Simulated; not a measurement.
# Cu2Sc2O4, r2SCAN +U: a self-consistent calculation at fixed positions

Program: an electronic-structure code (development build), plane waves with its own PAW datasets. The cell matches entry 4000156 of the Crystallography Open Database, at 0.998 times its volume per atom.

## Input

Lengths are in Å, energies in eV and positions fractional. Keys for the starting density, mixing and convergence are left out.

```yaml
crystal:
  lattice:
    - [3.21259127, 0.0, 0.0]
    - [-1.60629563, 2.78219038, 0.0]
    - [0.0, 0.0, 11.37858533]
  atoms:
    - { symbol: Cu, position: [0.3333, 0.6667, 0.25] }
    - { symbol: Cu, position: [0.6666, 0.3333, 0.75] }
    - { symbol: Sc, position: [0.0, 0.0, 0.5] }
    - { symbol: Sc, position: [0.0, 0.0, 0.0] }
    - { symbol: O, position: [0.3333, 0.6667, 0.08928] }
    - { symbol: O, position: [0.6666, 0.3333, 0.58928] }
    - { symbol: O, position: [0.3333, 0.6667, 0.41072] }
    - { symbol: O, position: [0.6667, 0.3334, 0.91072] }
kpoints:
  mp_grid: { grid: [6, 6, 2], shift: [0.0, 0.0, 0.0] }
magnetization:
  spin_polarized: false
scf:
  occupations: { method: fermi_dirac }
hamiltonian:
  pseudopotentials: { kind: paw }
  xc: r2scan
  hubbard:
    projectors: all-electron-ortho-atomic
    sites: [{ species: Cu, l: d, u: 3.73, j: 0.42 }]
basis:
  ecutwfc: 500
```

## Result

- Free energy: -19827.4331 eV per cell, -2478.4291 eV per atom (its zero depends on the PAW datasets)
- Energy extrapolated to zero smearing: -19827.4331 eV per cell
- Valence electrons: 84
- k-points at the start of the run: 40
- Spin: not polarised

Electrons near each atom are the smooth valence density's integral over a sphere (radii in Å: Cu 1.40, Sc 1.40, O 0.95). The spheres may overlap, only waves up to 11 Å⁻¹ are summed, and the values aren't ionic charges.

| Atom | Electrons |
|---|---|
| Cu 1 | 19.05 |
| Cu 2 | 19.05 |
| Sc 3 | 9.94 |
| Sc 4 | 9.94 |
| O 5 | 5.82 |
| O 6 | 5.82 |
| O 7 | 5.82 |
| O 8 | 5.82 |

Eigenvalues of the Hubbard occupation matrices (for one spin):

- Cu 1 3d: 0.87 1.00 1.00 1.00 1.00
- Cu 2 3d: 0.87 1.00 1.00 1.00 1.00

Long-wave Fourier components of the smooth valence density, as its integral over the cell times exp(-iG·r), in electrons:

| h k l | d, Å | Re | Im |
|---|---|---|---|
| 0 0 2 | 5.689 | -7.10 | 0.00 |
| 0 0 4 | 2.845 | 29.7 | 0.00 |
| 0 1 0 | 2.782 | -11.0 | 0.00 |
| 1 0 0 | 2.782 | -11.0 | -0.01 |
| 1 -1 0 | 2.782 | -11.0 | -0.01 |
| 0 1 1 | 2.703 | 31.8 | 0.00 |
| 0 1 -1 | 2.703 | -31.8 | 0.00 |
| 1 0 1 | 2.703 | -31.7 | -0.01 |
| 1 0 -1 | 2.703 | 31.8 | 0.01 |
| 1 -1 1 | 2.703 | 31.7 | 0.01 |
| 1 -1 -1 | 2.703 | -31.7 | -0.01 |
| 0 1 2 | 2.499 | 20.5 | 0.00 |
| 0 1 -2 | 2.499 | 20.5 | 0.00 |
| 1 0 2 | 2.499 | 20.5 | 0.01 |

This state isn't known to be the ground state.
